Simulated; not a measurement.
# Pt2Bi4, PBEsol: a self-consistent calculation at fixed positions

Program: an electronic-structure code (development build), plane waves with its own PAW datasets. The cell is a known structure type with other elements put in, at an estimated volume. It was generated, and needn't be a real material.

## Input

Lengths are in Å, energies in eV and positions fractional. Keys for the starting density, mixing and convergence are left out.

```yaml
crystal:
  lattice:
    - [6.375252, 0.0, 0.0]
    - [0.0, 6.375252, 0.0]
    - [0.0, 0.0, 4.329923]
  atoms:
    - { symbol: Pt, position: [0.0, 0.0, 0.0] }
    - { symbol: Pt, position: [0.5, 0.5, 0.5] }
    - { symbol: Bi, position: [0.305, 0.305, 0.0] }
    - { symbol: Bi, position: [0.195, 0.805, 0.5] }
    - { symbol: Bi, position: [0.695, 0.695, 0.0] }
    - { symbol: Bi, position: [0.805, 0.195, 0.5] }
kpoints:
  mp_grid: { grid: [3, 3, 4], shift: [0.5, 0.5, 0.5] }
magnetization:
  spin_polarized: false
scf:
  occupations: { method: fermi_dirac }
  lower_state_search: "off"
hamiltonian:
  pseudopotentials: { kind: paw }
  xc: pbesol
basis:
  ecutwfc: 420
```

## Result

- Free energy: -73735.8856 eV per cell, -12289.3143 eV per atom (its zero depends on the PAW datasets)
- Energy extrapolated to zero smearing: -73735.8457 eV per cell
- Valence electrons: 96
- k-points at the start of the run: 6
- Spin: not polarised

Electrons near each atom are the smooth valence density's integral over a sphere (radii in Å: Pt 1.40, Bi 1.40). The spheres may overlap, only waves up to 11 Å⁻¹ are summed, and the values aren't ionic charges.

| Atom | Electrons |
|---|---|
| Pt 1 | 17.07 |
| Pt 2 | 17.07 |
| Bi 3 | 12.80 |
| Bi 4 | 12.80 |
| Bi 5 | 12.80 |
| Bi 6 | 12.80 |

Long-wave Fourier components of the smooth valence density, as its integral over the cell times exp(-iG·r), in electrons:

| h k l | d, Å | Re | Im |
|---|---|---|---|
| 1 1 0 | 4.508 | 33.5 | 0.00 |
| 1 -1 0 | 4.508 | 33.5 | 0.00 |
| 0 1 1 | 3.582 | 12.5 | 0.00 |
| 0 1 -1 | 3.582 | 12.5 | 0.00 |
| 1 0 1 | 3.582 | 12.5 | 0.00 |
| 1 0 -1 | 3.582 | 12.5 | 0.00 |
| 0 2 0 | 3.188 | -2.82 | 0.00 |
| 2 0 0 | 3.188 | -2.82 | 0.00 |
| 1 1 1 | 3.123 | -29.0 | 0.00 |
| 1 1 -1 | 3.123 | -29.0 | 0.00 |
| 1 -1 1 | 3.123 | 29.0 | 0.00 |
| 1 -1 -1 | 3.123 | 29.0 | 0.00 |
| 1 2 0 | 2.851 | 17.8 | 0.00 |
| 1 -2 0 | 2.851 | -17.8 | 0.00 |

This state isn't known to be the ground state.
